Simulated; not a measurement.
# Br6Cr2Cs2, PBE +U: a self-consistent calculation at fixed positions

Program: an electronic-structure code (development build), plane waves with its own PAW datasets. The cell is strained, with displaced atoms. It was generated, and needn't be a real material.

## Input

Lengths are in Å, energies in eV and positions fractional. Keys for the starting density, mixing and convergence are left out.

```yaml
crystal:
  lattice:
    - [3.487888, 6.522916, -0.10927]
    - [-3.616274, 6.59704, -0.215149]
    - [0.090781, -0.160595, 6.354649]
  atoms:
    - { symbol: Br, position: [0.2073, 0.649446, 0.279194] }
    - { symbol: Br, position: [0.326784, 0.825003, 0.781822] }
    - { symbol: Br, position: [0.153372, 0.15758, 0.32773] }
    - { symbol: Br, position: [0.821689, 0.3286, 0.740496] }
    - { symbol: Br, position: [0.674019, 0.16321, 0.264869] }
    - { symbol: Br, position: [0.818764, 0.828651, 0.789333] }
    - { symbol: Cr, position: [0.015826, 0.997267, 0.990905] }
    - { symbol: Cr, position: [0.996664, 0.967986, 0.506699] }
    - { symbol: Cs, position: [0.345747, 0.313048, 0.76199] }
    - { symbol: Cs, position: [0.655705, 0.678052, 0.288583] }
kpoints:
  mp_grid: { grid: [3, 3, 3], shift: [0.5, 0.0, 0.5] }
magnetization:
  spin_polarized: false
scf:
  occupations: { method: cold, width: 0.1326 }
  lower_state_search: "off"
hamiltonian:
  pseudopotentials: { kind: paw }
  xc: pbe
  hubbard:
    projectors: all-electron-ortho-atomic
    sites: [{ species: Cr, l: d, u: 2.74, j: 0.92 }]
basis:
  ecutwfc: 420
```

## Result

- Free energy: -34799.7427 eV per cell, -3479.9743 eV per atom (its zero depends on the PAW datasets)
- Energy extrapolated to zero smearing: -34799.7433 eV per cell
- Valence electrons: 88
- k-points at the start of the run: 14
- Spin: not polarised

Electrons near each atom are the smooth valence density's integral over a sphere (radii in Å: Br 1.40, Cr 1.40, Cs 1.40). The spheres may overlap, only waves up to 11 Å⁻¹ are summed, and the values aren't ionic charges.

| Atom | Electrons |
|---|---|
| Br 1 | 6.13 |
| Br 2 | 6.19 |
| Br 3 | 6.11 |
| Br 4 | 6.10 |
| Br 5 | 6.12 |
| Br 6 | 6.09 |
| Cr 7 | 13.04 |
| Cr 8 | 13.11 |
| Cs 9 | 6.70 |
| Cs 10 | 6.70 |

Eigenvalues of the Hubbard occupation matrices (for one spin):

- Cr 7 3d: 0.14 0.22 0.32 0.83 0.98
- Cr 8 3d: 0.19 0.24 0.42 0.75 0.91

Long-wave Fourier components of the smooth valence density, as its integral over the cell times exp(-iG·r), in electrons:

| h k l | d, Å | Re | Im |
|---|---|---|---|
| 1 1 0 | 6.553 | 25.5 | 0.90 |
| 0 0 1 | 6.347 | -3.24 | 1.92 |
| 0 1 0 | 6.294 | 24.6 | 2.57 |
| 1 0 0 | 6.194 | 21.8 | -0.78 |
| 1 1 -1 | 4.676 | 1.69 | -0.28 |
| 0 1 -1 | 4.583 | -0.83 | -1.29 |
| 1 1 1 | 4.450 | -0.80 | -0.85 |
| 1 0 1 | 4.436 | -0.42 | 0.92 |
| 1 0 -1 | 4.430 | -1.49 | -1.89 |
| 0 1 1 | 4.364 | 2.29 | 1.42 |
| 1 2 0 | 3.753 | 20.7 | 2.90 |
| 2 1 0 | 3.689 | 20.8 | -2.01 |
| 1 -1 0 | 3.550 | 20.8 | -1.53 |
| 1 2 -1 | 3.315 | 3.15 | -4.89 |

A later search on this cell and these settings reached a lower state, so the state above isn't the ground state.
